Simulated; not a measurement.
# Ge, PBEsol: a self-consistent calculation at fixed positions

Program: an electronic-structure code (development build), plane waves with its own PAW datasets. The system is an isolated atom, molecule or cluster in a periodic box.

## Input

Lengths are in Å, energies in eV and positions fractional. Keys for the starting density, mixing and convergence are left out.

```yaml
crystal:
  lattice:
    - [10.314774, 0.0, 0.0]
    - [0.0, 9.912151, 0.0]
    - [0.0, 0.0, 9.997101]
  atoms:
    - { symbol: Ge, position: [0.848183, 0.257675, 0.138639] }
kpoints:
  mp_grid: { grid: [1, 1, 1], shift: [0.0, 0.0, 0.0] }
magnetization:
  spin_polarized: false
scf:
  occupations: { method: fermi_dirac, width: 0.0401 }
  lower_state_search: "off"
hamiltonian:
  pseudopotentials: { kind: paw }
  xc: pbesol
basis:
  ecutwfc: 420
```

## Result

- Free energy: -4248.7252 eV per cell, -4248.7252 eV per atom (its zero depends on the PAW datasets)
- Energy extrapolated to zero smearing: -4248.6487 eV per cell
- Valence electrons: 14
- k-points at the start of the run: 1
- Spin: not polarised

Electrons near each atom are the smooth valence density's integral over a sphere (radii in Å: Ge 1.40). The spheres may overlap, only waves up to 11 Å⁻¹ are summed, and the values aren't ionic charges.

| Atom | Electrons |
|---|---|
| Ge 1 | 12.32 |

Long-wave Fourier components of the smooth valence density, as its integral over the cell times exp(-iG·r), in electrons:

| h k l | d, Å | Re | Im |
|---|---|---|---|
| 1 0 0 | 10.315 | 7.75 | 10.9 |
| 0 0 1 | 9.997 | 8.60 | -10.2 |
| 0 1 0 | 9.912 | -0.64 | -13.3 |
| 1 0 1 | 7.179 | 12.8 | 1.06 |
| 1 0 -1 | 7.179 | -3.22 | 12.4 |
| 1 1 0 | 7.147 | 10.1 | -7.91 |
| 1 -1 0 | 7.147 | -10.8 | 6.90 |
| 0 1 1 | 7.039 | -10.2 | -7.75 |
| 0 1 -1 | 7.039 | 9.37 | -8.69 |
| 1 1 1 | 5.814 | 0.42 | -12.3 |
| 1 1 -1 | 5.814 | 12.0 | 2.52 |
| 1 -1 1 | 5.814 | -1.61 | 12.2 |
| 1 -1 -1 | 5.814 | -11.7 | -3.66 |
| 2 0 0 | 5.157 | -3.95 | 11.3 |

This state isn't known to be the ground state.
